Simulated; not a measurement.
# Pd4Gd2, PBE: a self-consistent calculation at fixed positions

Program: an electronic-structure code (development build), plane waves with its own PAW datasets. The cell is a known structure type with other elements put in, then strained and with its atoms displaced. It was generated, and needn't be a real material.

## Input

Lengths are in Å, energies in eV and positions fractional. Keys for the starting density, mixing and convergence are left out.

```yaml
crystal:
  lattice:
    - [-0.069492, 3.680629, 3.737105]
    - [3.726541, -0.07343, 3.741043]
    - [3.712223, 3.670249, -0.059112]
  atoms:
    - { symbol: Pd, position: [0.627767, 0.617742, 0.625531] }
    - { symbol: Pd, position: [0.112774, 0.624923, 0.635992] }
    - { symbol: Pd, position: [0.629283, 0.617398, 0.128816] }
    - { symbol: Pd, position: [0.629905, 0.119595, 0.62756] }
    - { symbol: Gd, position: [0.000458, 0.005339, 0.997106] }
    - { symbol: Gd, position: [0.247772, 0.26306, 0.261658] }
kpoints:
  mp_grid: { grid: [4, 4, 4], shift: [0.0, 0.0, 0.0] }
magnetization:
  spin_polarized: false
scf:
  occupations: { method: fermi_dirac }
  lower_state_search: "off"
hamiltonian:
  pseudopotentials: { kind: paw }
  xc: pbe
basis:
  ecutwfc: 420
```

## Result

- Free energy: -46546.1722 eV per cell, -7757.6954 eV per atom (its zero depends on the PAW datasets)
- Energy extrapolated to zero smearing: -46545.3124 eV per cell
- Valence electrons: 108
- k-points at the start of the run: 36
- Spin: not polarised

Electrons near each atom are the smooth valence density's integral over a sphere (radii in Å: Pd 1.40, Gd 1.40). The spheres may overlap, only waves up to 11 Å⁻¹ are summed, and the values aren't ionic charges.

| Atom | Electrons |
|---|---|
| Pd 1 | 17.56 |
| Pd 2 | 17.54 |
| Pd 3 | 17.54 |
| Pd 4 | 17.53 |
| Gd 5 | 15.96 |
| Gd 6 | 15.97 |

Long-wave Fourier components of the smooth valence density, as its integral over the cell times exp(-iG·r), in electrons:

| h k l | d, Å | Re | Im |
|---|---|---|---|
| 0 1 0 | 4.360 | -8.75 | 5.98 |
| 1 0 0 | 4.353 | -5.29 | 8.57 |
| 0 0 1 | 4.336 | -7.33 | 7.94 |
| 1 1 1 | 4.246 | -5.43 | -7.03 |
| 1 1 0 | 3.768 | -0.40 | 0.36 |
| 0 1 1 | 3.753 | -0.77 | 1.78 |
| 1 0 1 | 3.711 | -0.31 | 0.92 |
| 1 0 -1 | 2.679 | 19.0 | -1.18 |
| 1 -1 0 | 2.669 | 18.8 | -0.36 |
| 0 1 -1 | 2.667 | 18.8 | -0.61 |
| 1 2 1 | 2.639 | 18.4 | -2.95 |
| 2 1 1 | 2.622 | 18.5 | -3.08 |
| 1 1 2 | 2.610 | 18.2 | -2.83 |
| 1 1 -1 | 2.284 | 21.6 | -19.7 |

This state isn't known to be the ground state.
